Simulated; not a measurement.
# Tb4Bi4, PBE: a self-consistent calculation at fixed positions

Program: an electronic-structure code (development build), plane waves with its own PAW datasets. The cell is strained, with displaced atoms. It was generated, and needn't be a real material.

## Input

Lengths are in Å, energies in eV and positions fractional. Keys for the starting density, mixing and convergence are left out.

```yaml
crystal:
  lattice:
    - [-6.35276, 0.120028, 0.10442]
    - [-0.10442, -0.028728, 6.278817]
    - [3.004142, 6.093309, 3.05847]
  atoms:
    - { symbol: Tb, position: [0.006652, 0.002738, 0.019916] }
    - { symbol: Tb, position: [0.471957, 0.500778, 0.984058] }
    - { symbol: Tb, position: [0.758261, 0.780753, 0.498438] }
    - { symbol: Tb, position: [0.235982, 0.245386, 0.492516] }
    - { symbol: Bi, position: [0.737787, 0.276878, 0.479286] }
    - { symbol: Bi, position: [0.288183, 0.765099, 0.522463] }
    - { symbol: Bi, position: [0.001959, 0.515652, 0.986675] }
    - { symbol: Bi, position: [0.529798, 0.992681, 0.006007] }
kpoints:
  mp_grid: { grid: [3, 3, 3], shift: [0.0, 0.5, 0.0] }
magnetization:
  spin_polarized: false
scf:
  occupations: { method: fermi_dirac }
  lower_state_search: "off"
hamiltonian:
  pseudopotentials: { kind: paw }
  xc: pbe
basis:
  ecutwfc: 420
```

## Result

- Free energy: -89346.8953 eV per cell, -11168.3619 eV per atom (its zero depends on the PAW datasets)
- Energy extrapolated to zero smearing: -89345.2292 eV per cell
- Valence electrons: 136
- k-points at the start of the run: 14
- Spin: not polarised

Electrons near each atom are the smooth valence density's integral over a sphere (radii in Å: Tb 1.40, Bi 1.40). The spheres may overlap, only waves up to 11 Å⁻¹ are summed, and the values aren't ionic charges.

| Atom | Electrons |
|---|---|
| Tb 1 | 16.84 |
| Tb 2 | 16.92 |
| Tb 3 | 16.89 |
| Tb 4 | 16.86 |
| Bi 5 | 13.04 |
| Bi 6 | 13.13 |
| Bi 7 | 13.09 |
| Bi 8 | 13.07 |

Long-wave Fourier components of the smooth valence density, as its integral over the cell times exp(-iG·r), in electrons:

| h k l | d, Å | Re | Im |
|---|---|---|---|
| 0 0 1 | 6.164 | -0.01 | -0.62 |
| 1 0 0 | 5.734 | -1.22 | -0.98 |
| 0 1 0 | 5.616 | 2.68 | 1.41 |
| 0 1 1 | 5.570 | -6.66 | -2.97 |
| 1 0 -1 | 5.556 | -1.03 | 0.73 |
| 1 1 0 | 4.539 | -0.18 | 1.64 |
| 1 -1 -1 | 4.390 | 0.13 | 3.89 |
| 1 1 1 | 3.691 | 14.7 | 6.29 |
| 1 -1 0 | 3.634 | 15.0 | 5.16 |
| 1 1 -1 | 3.620 | 14.8 | 6.18 |
| 1 -1 -2 | 3.520 | 14.5 | 4.87 |
| 1 0 1 | 3.512 | 3.60 | -3.53 |
| 0 1 -1 | 3.454 | 0.88 | 5.04 |
| 0 1 2 | 3.422 | 7.76 | -7.44 |

This state isn't known to be the ground state.
